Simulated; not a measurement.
# O4Br2Cd2Bi2, HSE06: a self-consistent calculation at fixed positions

Program: an electronic-structure code (development build), plane waves with its own PAW datasets. The cell is a known structure type with other elements put in, at an estimated volume. It was generated, and needn't be a real material.

## Input

Lengths are in Å, energies in eV and positions fractional. Keys for the starting density, mixing and convergence are left out.

```yaml
crystal:
  lattice:
    - [7.704367, 0.0, 0.0]
    - [0.0, 4.203296, 0.0]
    - [-1.229665, 0.0, 6.028349]
  atoms:
    - { symbol: O, position: [0.864, 0.25, 0.513] }
    - { symbol: O, position: [0.136, 0.75, 0.487] }
    - { symbol: O, position: [0.4, 0.25, 0.555] }
    - { symbol: O, position: [0.6, 0.75, 0.445] }
    - { symbol: Br, position: [0.8182, 0.75, 0.036] }
    - { symbol: Br, position: [0.1818, 0.25, 0.964] }
    - { symbol: Cd, position: [0.9092, 0.75, 0.6637] }
    - { symbol: Cd, position: [0.0908, 0.25, 0.3363] }
    - { symbol: Bi, position: [0.5954, 0.25, 0.3101] }
    - { symbol: Bi, position: [0.4046, 0.75, 0.6899] }
kpoints:
  mp_grid: { grid: [2, 3, 2], shift: [0, 0, 0] }
magnetization:
  spin_polarized: false
scf:
  occupations: { method: cold, width: 0.2568 }
hamiltonian:
  pseudopotentials: { kind: paw }
  xc: hse06
basis:
  ecutwfc: 420
```

## Result

The hybrid ran on the mesh above. Its free energy and density were then corrected to a 3×4×3 mesh, by adding the change that a PBE run showed between the two meshes.

- Free energy: -49156.3695 eV per cell, -4915.6370 eV per atom (its zero depends on the PAW datasets)
- Valence electrons: 108
- k-points at the start of the run: 8
- Spin: not polarised

Electrons near each atom are the smooth valence density's integral over a sphere (radii in Å: O 0.95, Br 1.40, Cd 1.40, Bi 1.40). The spheres may overlap, only waves up to 11 Å⁻¹ are summed, and the values aren't ionic charges.

| Atom | Electrons |
|---|---|
| O 1 | 5.66 |
| O 2 | 5.66 |
| O 3 | 5.68 |
| O 4 | 5.68 |
| Br 5 | 6.16 |
| Br 6 | 6.16 |
| Cd 7 | 18.68 |
| Cd 8 | 18.68 |
| Bi 9 | 12.67 |
| Bi 10 | 12.67 |

Long-wave Fourier components of the smooth valence density, as the integral over the cell of the density times exp(-iG·r), in electrons:

| h k l | d, Å | Re | Im |
|---|---|---|---|
| 1 0 0 | 7.549 | 12.8 | 0.00 |
| 0 0 1 | 6.028 | -38.3 | 0.00 |
| 1 0 -1 | 5.250 | -2.36 | 0.00 |
| 1 0 1 | 4.309 | -3.51 | 0.00 |
| 2 0 0 | 3.775 | 16.1 | 0.00 |
| 1 1 0 | 3.672 | -11.1 | 0.00 |
| 1 -1 0 | 3.672 | 11.1 | 0.00 |
| 2 0 -1 | 3.532 | 26.5 | 0.00 |
| 0 1 1 | 3.448 | -35.9 | 0.00 |
| 0 1 -1 | 3.448 | 35.9 | 0.00 |
| 1 1 -1 | 3.281 | 5.37 | 0.00 |
| 1 -1 -1 | 3.281 | -5.37 | 0.00 |
| 1 0 -2 | 3.014 | -5.54 | 0.00 |
| 0 0 2 | 3.014 | -2.98 | 0.00 |

This state isn't known to be the ground state.
